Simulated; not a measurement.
# Rb3Au3Sb2, a composed functional: a self-consistent calculation at fixed positions

Program: an electronic-structure code (development build), plane waves with its own PAW datasets. The cell is strained, with displaced atoms. It was generated, and needn't be a real material.

## Input

Lengths are in Å, energies in eV and positions fractional. Keys for the starting density, mixing and convergence are left out.

```yaml
crystal:
  lattice:
    - [3.15797, 5.786541, 0.070755]
    - [-3.064075, 5.73233, 0.081215]
    - [-3.107111, 1.99116, 7.37586]
  atoms:
    - { symbol: Rb, position: [0.491559, 0.993888, 0.503622] }
    - { symbol: Rb, position: [0.082934, 0.852567, 0.232495] }
    - { symbol: Rb, position: [0.926675, 0.166501, 0.742667] }
    - { symbol: Au, position: [0.508662, 0.50751, 0.000652] }
    - { symbol: Au, position: [0.988715, 0.499469, 0.990122] }
    - { symbol: Au, position: [0.495224, 0.995602, 0.008549] }
    - { symbol: Sb, position: [0.235717, 0.481034, 0.758071] }
    - { symbol: Sb, position: [0.75986, 0.493906, 0.243323] }
kpoints:
  mp_grid: { grid: [4, 4, 3], shift: [0.5, 0.5, 0.0] }
magnetization:
  spin_polarized: false
scf:
  occupations: { method: cold, width: 0.2067 }
  lower_state_search: "off"
hamiltonian:
  pseudopotentials: { kind: paw }
  xc:
    exchange: { pbe: { weight: 1.0, kappa: 1.122, mu: 0.1648 } }
    correlation: pbe
basis:
  ecutwfc: 420
```

## Result

- Free energy: -61789.2107 eV per cell, -7723.6513 eV per atom (its zero depends on the PAW datasets)
- Energy extrapolated to zero smearing: -61789.2107 eV per cell
- Valence electrons: 114
- k-points at the start of the run: 24
- Spin: not polarised

Electrons near each atom are the smooth valence density's integral over a sphere (radii in Å: Rb 1.40, Au 1.40, Sb 1.40). The spheres may overlap, only waves up to 11 Å⁻¹ are summed, and the values aren't ionic charges.

| Atom | Electrons |
|---|---|
| Rb 1 | 7.44 |
| Rb 2 | 7.48 |
| Rb 3 | 7.47 |
| Au 4 | 17.82 |
| Au 5 | 18.01 |
| Au 6 | 17.97 |
| Sb 7 | 13.36 |
| Sb 8 | 13.39 |

Long-wave Fourier components of the smooth valence density, as its integral over the cell times exp(-iG·r), in electrons:

| h k l | d, Å | Re | Im |
|---|---|---|---|
| 0 0 1 | 7.343 | 46.5 | 0.28 |
| 1 1 0 | 5.534 | -14.1 | -5.78 |
| 1 0 0 | 5.360 | -9.16 | 0.84 |
| 0 1 1 | 5.296 | -11.5 | -0.57 |
| 1 1 1 | 5.159 | -27.3 | -5.74 |
| 1 0 -1 | 4.911 | -27.0 | -1.04 |
| 0 1 0 | 4.844 | -26.3 | -0.95 |
| 1 1 -1 | 3.928 | 7.62 | 0.37 |
| 1 0 1 | 3.915 | 7.82 | 3.18 |
| 0 1 2 | 3.899 | 7.34 | -1.23 |
| 0 0 2 | 3.672 | 14.9 | -1.56 |
| 1 1 2 | 3.545 | -25.9 | -4.16 |
| 1 0 -2 | 3.426 | -28.9 | -0.92 |
| 0 1 -1 | 3.397 | -27.0 | 3.02 |

This state isn't known to be the ground state.
